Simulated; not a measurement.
# Ho6Au4Pb, PBE: a self-consistent calculation at fixed positions

Program: an electronic-structure code (development build), plane waves with its own PAW datasets. The system is an isolated atom, molecule or cluster in a periodic box.

## Input

Lengths are in Å, energies in eV and positions fractional. Keys for the starting density, mixing and convergence are left out.

```yaml
crystal:
  lattice:
    - [15.436623, 0.0, 0.0]
    - [0.0, 15.436623, 0.0]
    - [0.0, 0.0, 15.436623]
  atoms:
    - { symbol: Ho, position: [0.5, 0.5, 0.278956747] }
    - { symbol: Ho, position: [0.5, 0.278956747, 0.5] }
    - { symbol: Au, position: [0.610521627, 0.389478373, 0.389478373] }
    - { symbol: Ho, position: [0.721043253, 0.5, 0.5] }
    - { symbol: Ho, position: [0.278956747, 0.5, 0.5] }
    - { symbol: Au, position: [0.389478373, 0.610521627, 0.389478373] }
    - { symbol: Ho, position: [0.5, 0.721043253, 0.5] }
    - { symbol: Au, position: [0.389478373, 0.389478373, 0.610521627] }
    - { symbol: Ho, position: [0.5, 0.5, 0.721043253] }
    - { symbol: Pb, position: [0.5, 0.5, 0.5] }
    - { symbol: Au, position: [0.610521627, 0.610521627, 0.610521627] }
kpoints:
  mp_grid: { grid: [1, 1, 1], shift: [0.0, 0.0, 0.0] }
magnetization:
  spin_polarized: false
scf:
  occupations: { method: fermi_dirac }
  lower_state_search: "off"
hamiltonian:
  pseudopotentials: { kind: paw }
  xc: pbe
basis:
  ecutwfc: 420
```

## Result

- Free energy: -132400.3560 eV per cell, -12036.3960 eV per atom (its zero depends on the PAW datasets)
- Energy extrapolated to zero smearing: -132398.1118 eV per cell
- Valence electrons: 216
- k-points at the start of the run: 1
- Spin: not polarised

Electrons near each atom are the smooth valence density's integral over a sphere (radii in Å: Ho 1.40, Au 1.40, Pb 1.40). The spheres may overlap, only waves up to 11 Å⁻¹ are summed, and the values aren't ionic charges.

| Atom | Electrons |
|---|---|
| Ho 1 | 18.88 |
| Ho 2 | 18.88 |
| Au 3 | 17.83 |
| Ho 4 | 18.88 |
| Ho 5 | 18.88 |
| Au 6 | 17.83 |
| Ho 7 | 18.88 |
| Au 8 | 17.83 |
| Ho 9 | 18.88 |
| Pb 10 | 12.04 |
| Au 11 | 17.83 |

Long-wave Fourier components of the smooth valence density, as its integral over the cell times exp(-iG·r), in electrons:

| h k l | d, Å | Re | Im |
|---|---|---|---|
| 0 0 1 | 15.437 | -160 | 0.00 |
| 0 1 0 | 15.437 | -160 | 0.00 |
| 1 0 0 | 15.437 | -160 | 0.00 |
| 0 1 1 | 10.915 | 111 | 0.00 |
| 0 1 -1 | 10.915 | 111 | 0.00 |
| 1 0 1 | 10.915 | 111 | 0.00 |
| 1 0 -1 | 10.915 | 111 | 0.00 |
| 1 1 0 | 10.915 | 111 | 0.00 |
| 1 -1 0 | 10.915 | 111 | 0.00 |
| 1 1 1 | 8.912 | -67.3 | -19.2 |
| 1 1 -1 | 8.912 | -67.3 | 19.2 |
| 1 -1 1 | 8.912 | -67.3 | 19.2 |
| 1 -1 -1 | 8.912 | -67.3 | -19.2 |
| 0 0 2 | 7.718 | 65.9 | 0.00 |

This state isn't known to be the ground state.
